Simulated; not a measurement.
# H2Al2SrNa4As4, PBE: a self-consistent calculation at fixed positions

Program: an electronic-structure code (development build), plane waves with its own PAW datasets. The cell is a stack of two films. It was generated, and needn't be a real material.

## Input

Lengths are in Å, energies in eV and positions fractional. Keys for the starting density, mixing and convergence are left out.

```yaml
crystal:
  lattice:
    - [4.347865, -0.108678, 0.074629]
    - [2.268048, -3.626153, -0.113905]
    - [0.309848, 0.724965, 18.137972]
  atoms:
    - { symbol: H, position: [0.518641, 0.847203, 0.119288] }
    - { symbol: H, position: [0.814039, 0.205469, 0.061914] }
    - { symbol: Al, position: [0.479686, 0.880959, 0.221418] }
    - { symbol: Al, position: [0.871368, 0.116242, 0.241565] }
    - { symbol: Sr, position: [0.15252, 0.556133, 0.078143] }
    - { symbol: Na, position: [0.610946, 0.693117, 0.365086] }
    - { symbol: Na, position: [0.953282, 0.976538, 0.524667] }
    - { symbol: Na, position: [0.306495, 0.305877, 0.690166] }
    - { symbol: Na, position: [0.621107, 0.722576, 0.849734] }
    - { symbol: As, position: [0.297439, 0.340511, 0.435127] }
    - { symbol: As, position: [0.644079, 0.681162, 0.603938] }
    - { symbol: As, position: [0.932034, 0.023593, 0.77089] }
    - { symbol: As, position: [0.323963, 0.298932, 0.93624] }
kpoints:
  mp_grid: { grid: [5, 5, 1], shift: [0.0, 0.0, 0.0] }
magnetization:
  spin_polarized: false
scf:
  occupations: { method: fermi_dirac }
  lower_state_search: "off"
hamiltonian:
  pseudopotentials: { kind: paw }
  xc: pbe
basis:
  ecutwfc: 420
```

## Result

- Free energy: -30016.7543 eV per cell, -2308.9811 eV per atom (its zero depends on the PAW datasets)
- Energy extrapolated to zero smearing: -30016.5978 eV per cell
- Valence electrons: 114
- k-points at the start of the run: 13
- Spin: not polarised

Electrons near each atom are the smooth valence density's integral over a sphere (radii in Å: H 0.66, Al 1.40, Sr 1.40, Na 1.40, As 1.40). The spheres may overlap, only waves up to 11 Å⁻¹ are summed, and the values aren't ionic charges.

| Atom | Electrons |
|---|---|
| H 1 | 0.65 |
| H 2 | 0.62 |
| Al 3 | 2.29 |
| Al 4 | 2.13 |
| Sr 5 | 8.14 |
| Na 6 | 8.48 |
| Na 7 | 8.44 |
| Na 8 | 8.45 |
| Na 9 | 8.50 |
| As 10 | 13.81 |
| As 11 | 13.74 |
| As 12 | 13.74 |
| As 13 | 13.78 |

Long-wave Fourier components of the smooth valence density, as its integral over the cell times exp(-iG·r), in electrons:

| h k l | d, Å | Re | Im |
|---|---|---|---|
| 0 0 1 | 18.082 | -11.6 | 22.4 |
| 0 0 2 | 9.041 | 8.76 | 8.50 |
| 0 0 3 | 6.027 | -1.54 | -7.77 |
| 0 0 4 | 4.520 | -8.76 | 3.11 |
| 1 1 0 | 3.798 | -16.1 | 8.93 |
| 1 1 -1 | 3.725 | -1.14 | 5.96 |
| 1 1 1 | 3.708 | -1.49 | 10.5 |
| 1 0 0 | 3.621 | -8.84 | -5.66 |
| 0 0 5 | 3.616 | 5.47 | 4.15 |
| 1 0 1 | 3.602 | -3.80 | -5.61 |
| 0 1 0 | 3.559 | -5.26 | -1.73 |
| 0 1 -1 | 3.549 | -3.79 | -16.2 |
| 1 1 -2 | 3.516 | -8.72 | 17.7 |
| 1 0 -1 | 3.501 | 8.45 | -11.5 |

This state isn't known to be the ground state.
